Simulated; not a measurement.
# Gd2Ge2Ti2, PBE: a self-consistent calculation at fixed positions

Program: an electronic-structure code (development build), plane waves with its own PAW datasets. The cell is strained, with displaced atoms. It was generated, and needn't be a real material.

## Input

Lengths are in Å, energies in eV and positions fractional. Keys for the starting density, mixing and convergence are left out.

```yaml
crystal:
  lattice:
    - [-0.007757, 4.092101, 0.003631]
    - [4.100858, -0.007757, -0.018942]
    - [2.082503, 2.035281, -7.801905]
  atoms:
    - { symbol: Gd, position: [0.335424, 0.309171, 0.335217] }
    - { symbol: Gd, position: [0.716305, 0.689056, 0.648554] }
    - { symbol: Ge, position: [0.159467, 0.179225, 0.725177] }
    - { symbol: Ge, position: [0.828526, 0.881768, 0.253824] }
    - { symbol: Ti, position: [0.514868, 0.986916, 0.000639] }
    - { symbol: Ti, position: [0.990698, 0.512097, 0.023822] }
kpoints:
  mp_grid: { grid: [5, 5, 3], shift: [0.0, 0.5, 0.0] }
magnetization:
  spin_polarized: false
scf:
  occupations: { method: fermi_dirac }
  lower_state_search: "off"
hamiltonian:
  pseudopotentials: { kind: paw }
  xc: pbe
basis:
  ecutwfc: 420
```

## Result

- Free energy: -32242.8645 eV per cell, -5373.8108 eV per atom (its zero depends on the PAW datasets)
- Energy extrapolated to zero smearing: -32241.9852 eV per cell
- Valence electrons: 88
- k-points at the start of the run: 38
- Spin: not polarised

Electrons near each atom are the smooth valence density's integral over a sphere (radii in Å: Gd 1.40, Ge 1.40, Ti 1.40). The spheres may overlap, only waves up to 11 Å⁻¹ are summed, and the values aren't ionic charges.

| Atom | Electrons |
|---|---|
| Gd 1 | 15.93 |
| Gd 2 | 15.89 |
| Ge 3 | 13.04 |
| Ge 4 | 13.20 |
| Ti 5 | 10.78 |
| Ti 6 | 10.82 |

Long-wave Fourier components of the smooth valence density, as its integral over the cell times exp(-iG·r), in electrons:

| h k l | d, Å | Re | Im |
|---|---|---|---|
| 0 0 1 | 7.794 | 1.49 | -2.77 |
| 0 1 1 | 3.975 | 2.07 | -0.24 |
| 1 0 0 | 3.960 | 1.96 | 3.31 |
| 0 1 0 | 3.957 | 3.47 | -1.19 |
| 1 0 1 | 3.956 | 3.42 | 3.63 |
| 0 0 2 | 3.897 | -14.5 | -6.60 |
| 0 1 2 | 3.233 | 7.94 | 6.74 |
| 1 0 -1 | 3.217 | 2.79 | -1.83 |
| 1 0 2 | 3.212 | 8.96 | -4.64 |
| 0 1 -1 | 3.205 | 4.97 | 3.53 |
| 1 -1 0 | 2.902 | 24.6 | 1.22 |
| 1 1 1 | 2.891 | 23.7 | -2.38 |
| 1 -1 -1 | 2.727 | -27.0 | 0.99 |
| 1 1 2 | 2.715 | -15.6 | 2.46 |

This state isn't known to be the ground state.
